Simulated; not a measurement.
# Cl4Te4Cd6, PBEsol: a self-consistent calculation at fixed positions

Program: an electronic-structure code (development build), plane waves with its own PAW datasets. The cell is a slab in vacuum. It was generated, and needn't be a real material.

## Input

Lengths are in Å, energies in eV and positions fractional. Keys for the starting density, mixing and convergence are left out.

```yaml
crystal:
  lattice:
    - [12.880243, 0.0, 0.0]
    - [-0.002522, -7.897367, 0.0]
    - [0.0, 0.0, 20.06891692]
  atoms:
    - { symbol: Cl, position: [0.65692, 0.756939, 0.57645946] }
    - { symbol: Cl, position: [0.121501, 0.738253, 0.52356375] }
    - { symbol: Cl, position: [0.915788, 0.42647, 0.44330306] }
    - { symbol: Cl, position: [0.37559, 0.367938, 0.44952095] }
    - { symbol: Te, position: [0.121917, 0.254066, 0.56229444] }
    - { symbol: Te, position: [0.891694, 0.961384, 0.42354054] }
    - { symbol: Te, position: [0.673475, 0.268861, 0.50709382] }
    - { symbol: Te, position: [0.389419, 0.837717, 0.44545019] }
    - { symbol: Cd, position: [0.163037, 0.484512, 0.45090552] }
    - { symbol: Cd, position: [0.870261, 0.699471, 0.53262563] }
    - { symbol: Cd, position: [0.262708, 0.047276, 0.51231489] }
    - { symbol: Cd, position: [0.523582, 0.460707, 0.55675295] }
    - { symbol: Cd, position: [0.983096, 0.121437, 0.49655043] }
    - { symbol: Cd, position: [0.538977, 0.054195, 0.48924309] }
kpoints:
  mp_grid: { grid: [2, 3, 1], shift: [0.5, 0.0, 0.0] }
magnetization:
  spin_polarized: false
scf:
  occupations: { method: fermi_dirac }
  lower_state_search: "off"
hamiltonian:
  pseudopotentials: { kind: paw }
  xc: pbesol
efield:
  axis: 3
  dipole_correction: true
  amplitude: 0.056
basis:
  ecutwfc: 420
```

## Result

- Free energy: -80954.1603 eV per cell, -5782.4400 eV per atom (its zero depends on the PAW datasets)
- Energy extrapolated to zero smearing: -80954.1316 eV per cell
- Valence electrons: 212
- k-points at the start of the run: 3
- Spin: not polarised

Electrons near each atom are the smooth valence density's integral over a sphere (radii in Å: Cl 1.28, Te 1.40, Cd 1.40). The spheres may overlap, only waves up to 11 Å⁻¹ are summed, and the values aren't ionic charges.

| Atom | Electrons |
|---|---|
| Cl 1 | 6.08 |
| Cl 2 | 6.14 |
| Cl 3 | 6.11 |
| Cl 4 | 6.09 |
| Te 5 | 14.24 |
| Te 6 | 14.27 |
| Te 7 | 14.17 |
| Te 8 | 14.08 |
| Cd 9 | 18.47 |
| Cd 10 | 18.41 |
| Cd 11 | 18.70 |
| Cd 12 | 18.55 |
| Cd 13 | 19.15 |
| Cd 14 | 18.80 |

Long-wave Fourier components of the smooth valence density, as its integral over the cell times exp(-iG·r), in electrons:

| h k l | d, Å | Re | Im |
|---|---|---|---|
| 0 0 1 | 20.069 | -201 | -1.66 |
| 1 0 0 | 12.880 | 9.33 | -9.59 |
| 1 0 1 | 10.840 | -13.0 | 4.11 |
| 1 0 -1 | 10.840 | -3.95 | 14.9 |
| 0 0 2 | 10.034 | 171 | 2.42 |
| 1 0 2 | 7.916 | 15.0 | -0.09 |
| 1 0 -2 | 7.916 | -2.53 | -17.9 |
| 0 1 0 | 7.897 | 16.2 | -21.2 |
| 0 1 1 | 7.349 | -13.8 | 13.5 |
| 0 1 -1 | 7.349 | -19.3 | 29.1 |
| 1 -1 0 | 6.734 | 12.7 | -0.46 |
| 1 1 0 | 6.732 | -7.83 | 0.89 |
| 0 0 3 | 6.690 | -130 | -1.80 |
| 2 0 0 | 6.440 | 22.4 | -3.48 |

This state isn't known to be the ground state.
